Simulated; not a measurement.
# Ag2O4Al2, a composed functional: a self-consistent calculation at fixed positions

Program: an electronic-structure code (development build), plane waves with its own PAW datasets. The cell is strained, with displaced atoms. It was generated, and needn't be a real material.

## Input

Lengths are in Å, energies in eV and positions fractional. Keys for the starting density, mixing and convergence are left out.

```yaml
crystal:
  lattice:
    - [2.952427, 0.017453, -0.001891]
    - [-1.461099, 2.540928, 0.018932]
    - [-0.007979, 0.08763, 12.423926]
  atoms:
    - { symbol: Ag, position: [0.327064, 0.658644, 0.253564] }
    - { symbol: Ag, position: [0.70498, 0.351203, 0.756068] }
    - { symbol: O, position: [0.34863, 0.683508, 0.07263] }
    - { symbol: O, position: [0.699402, 0.320882, 0.581621] }
    - { symbol: O, position: [0.35137, 0.68504, 0.42728] }
    - { symbol: O, position: [0.688381, 0.310996, 0.921518] }
    - { symbol: Al, position: [0.965474, 0.00182, 0.005637] }
    - { symbol: Al, position: [0.061072, 0.055491, 0.497621] }
kpoints:
  mp_grid: { grid: [7, 7, 2], shift: [0.5, 0.5, 0.0] }
magnetization:
  spin_polarized: false
scf:
  occupations: { method: gaussian, width: 0.0834 }
  lower_state_search: "off"
hamiltonian:
  pseudopotentials: { kind: paw }
  xc: { exchange: { pbe: 0.65, slater: 0.35 }, correlation: pbe }
basis:
  ecutwfc: 420
```

## Result

- Free energy: -18346.4249 eV per cell, -2293.3031 eV per atom (its zero depends on the PAW datasets)
- Energy extrapolated to zero smearing: -18346.4249 eV per cell
- Valence electrons: 68
- k-points at the start of the run: 50
- Spin: not polarised

Electrons near each atom are the smooth valence density's integral over a sphere (radii in Å: Ag 1.40, O 0.95, Al 1.40). The spheres may overlap, only waves up to 11 Å⁻¹ are summed, and the values aren't ionic charges.

| Atom | Electrons |
|---|---|
| Ag 1 | 18.02 |
| Ag 2 | 18.11 |
| O 3 | 5.79 |
| O 4 | 5.72 |
| O 5 | 5.78 |
| O 6 | 5.76 |
| Al 7 | 3.74 |
| Al 8 | 3.56 |

Long-wave Fourier components of the smooth valence density, as the integral over the cell of the density times exp(-iG·r), in electrons:

| h k l | d, Å | Re | Im |
|---|---|---|---|
| 0 0 1 | 12.423 | 0.34 | 0.39 |
| 0 0 2 | 6.212 | -17.1 | 1.86 |
| 0 0 3 | 4.141 | -0.40 | 0.15 |
| 0 0 4 | 3.106 | 20.6 | -3.03 |
| 1 0 0 | 2.568 | -15.4 | 1.82 |
| 0 1 0 | 2.549 | -18.6 | 0.34 |
| 1 -1 0 | 2.542 | -21.5 | 2.27 |
| 1 0 1 | 2.518 | -26.6 | 3.42 |
| 1 0 -1 | 2.512 | 26.1 | -2.11 |
| 0 1 1 | 2.504 | 24.4 | -1.27 |
| 1 -1 -1 | 2.494 | -23.6 | 1.68 |
| 0 1 -1 | 2.490 | -24.2 | 0.06 |
| 1 -1 1 | 2.486 | 23.2 | -2.74 |
| 0 0 5 | 2.485 | 1.09 | -1.43 |

This state isn't known to be the ground state.
